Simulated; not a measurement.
# Mn8, PBE: a self-consistent calculation at fixed positions

Program: an electronic-structure code (development build), plane waves with its own PAW datasets. The cell is strained, with displaced atoms. It was generated, and needn't be a real material.

## Input

Lengths are in Å, energies in eV and positions fractional. Keys for the starting density, mixing and convergence are left out.

```yaml
crystal:
  lattice:
    - [-3.172732, 3.21115, 3.232004]
    - [2.958539, -0.038045, 3.055856]
    - [3.031078, 3.003931, -3.166439]
  atoms:
    - { symbol: Mn, position: [0.996993, 0.996353, 0.981693] }
    - { symbol: Mn, position: [0.491042, 0.988892, 0.989235] }
    - { symbol: Mn, position: [0.501446, 0.006631, 0.503198] }
    - { symbol: Mn, position: [0.254679, 0.511248, 0.253555] }
    - { symbol: Mn, position: [0.999312, 0.015498, 0.492403] }
    - { symbol: Mn, position: [0.749588, 0.505472, 0.253888] }
    - { symbol: Mn, position: [0.755248, 0.503569, 0.747956] }
    - { symbol: Mn, position: [0.244396, 0.514162, 0.768671] }
kpoints:
  mp_grid: { grid: [4, 4, 4], shift: [0.0, 0.5, 0.0] }
magnetization:
  spin_polarized: false
scf:
  occupations: { method: fermi_dirac }
  lower_state_search: "off"
hamiltonian:
  pseudopotentials: { kind: paw }
  xc: pbe
basis:
  ecutwfc: 420
```

## Result

- Free energy: -31184.2092 eV per cell, -3898.0261 eV per atom (its zero depends on the PAW datasets)
- Energy extrapolated to zero smearing: -31183.7985 eV per cell
- Valence electrons: 120
- k-points at the start of the run: 32
- Spin: not polarised

Electrons near each atom are the smooth valence density's integral over a sphere (radii in Å: Mn 1.40). The spheres may overlap, only waves up to 11 Å⁻¹ are summed, and the values aren't ionic charges.

| Atom | Electrons |
|---|---|
| Mn 1 | 14.37 |
| Mn 2 | 14.37 |
| Mn 3 | 14.35 |
| Mn 4 | 14.34 |
| Mn 5 | 14.35 |
| Mn 6 | 14.34 |
| Mn 7 | 14.38 |
| Mn 8 | 14.39 |

Long-wave Fourier components of the smooth valence density, as its integral over the cell times exp(-iG·r), in electrons:

| h k l | d, Å | Re | Im |
|---|---|---|---|
| 1 0 0 | 5.209 | 0.50 | -0.31 |
| 0 0 1 | 4.983 | 0.65 | 1.93 |
| 1 0 -1 | 4.450 | 0.09 | -3.30 |
| 0 1 0 | 4.251 | -0.01 | 2.11 |
| 1 1 0 | 3.299 | 0.78 | -1.44 |
| 1 -1 0 | 3.288 | -1.58 | 0.78 |
| 0 1 -1 | 3.288 | -0.49 | 0.84 |
| 0 1 1 | 3.182 | -0.86 | 4.34 |
| 1 1 -1 | 3.124 | 0.13 | 1.94 |
| 1 0 1 | 3.105 | -0.03 | -1.11 |
| 1 -1 -1 | 3.026 | -0.34 | 2.34 |
| 2 0 -1 | 2.728 | -1.15 | -0.15 |
| 1 0 -2 | 2.629 | -2.96 | -2.72 |
| 2 0 0 | 2.605 | -0.01 | 1.82 |

This state isn't known to be the ground state.
